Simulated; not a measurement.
# Rh3Si2Ce, PBE0: a self-consistent calculation at fixed positions

Program: an electronic-structure code (development build), plane waves with its own PAW datasets. The cell is a known structure type with other elements put in, at an estimated volume. It was generated, and needn't be a real material.

## Input

Lengths are in Å, energies in eV and positions fractional. Keys for the starting density, mixing and convergence are left out.

```yaml
crystal:
  lattice:
    - [2.966724, 5.138513, 0.0]
    - [-2.966724, 5.138513, 0.0]
    - [0.0, 0.0, 3.352414]
  atoms:
    - { symbol: Rh, position: [0.5, 0.5, 0.5] }
    - { symbol: Rh, position: [0.5, 0.0, 0.5] }
    - { symbol: Rh, position: [0.0, 0.5, 0.5] }
    - { symbol: Si, position: [0.3333, 0.3334, 0.0] }
    - { symbol: Si, position: [0.6666, 0.6667, 0.0] }
    - { symbol: Ce, position: [0.0, 0.0, 0.0] }
kpoints:
  mp_grid: { grid: [2, 2, 4], shift: [0, 0, 0] }
magnetization:
  spin_polarized: false
scf:
  occupations: { method: fermi_dirac }
hamiltonian:
  pseudopotentials: { kind: paw }
  xc: pbe0
basis:
  ecutwfc: 420
```

## Result

The hybrid ran on the mesh above. Its free energy and density were then corrected to a 4×4×5 mesh, by adding the change that a PBE run showed between the two meshes.

- Free energy: -27068.7068 eV per cell, -4511.4511 eV per atom (its zero depends on the PAW datasets)
- Valence electrons: 71
- k-points at the start of the run: 9
- Spin: not polarised

Electrons near each atom are the smooth valence density's integral over a sphere (radii in Å: Rh 1.40, Si 1.40, Ce 1.40). The spheres may overlap, only waves up to 11 Å⁻¹ are summed, and the values aren't ionic charges.

| Atom | Electrons |
|---|---|
| Rh 1 | 16.54 |
| Rh 2 | 16.54 |
| Rh 3 | 16.54 |
| Si 4 | 3.93 |
| Si 5 | 3.93 |
| Ce 6 | 9.17 |

Long-wave Fourier components of the smooth valence density, as the integral over the cell of the density times exp(-iG·r), in electrons:

| h k l | d, Å | Re | Im |
|---|---|---|---|
| 0 1 0 | 5.138 | -8.70 | 0.00 |
| 1 0 0 | 5.138 | -8.70 | 0.00 |
| 1 1 0 | 5.138 | -8.69 | 0.00 |
| 0 0 1 | 3.352 | -27.0 | 0.00 |
| 1 -1 0 | 2.967 | -4.38 | 0.00 |
| 1 2 0 | 2.967 | -4.35 | 0.00 |
| 2 1 0 | 2.967 | -4.35 | 0.00 |
| 0 1 1 | 2.808 | 13.1 | 0.00 |
| 0 1 -1 | 2.808 | 13.1 | 0.00 |
| 1 0 1 | 2.808 | 13.1 | 0.00 |
| 1 0 -1 | 2.808 | 13.1 | 0.00 |
| 1 1 1 | 2.808 | 13.1 | 0.00 |
| 1 1 -1 | 2.808 | 13.1 | 0.00 |
| 0 2 0 | 2.569 | 30.4 | 0.00 |

This state isn't known to be the ground state. Spin polarisation was switched off, and a magnetic state may lie much lower.
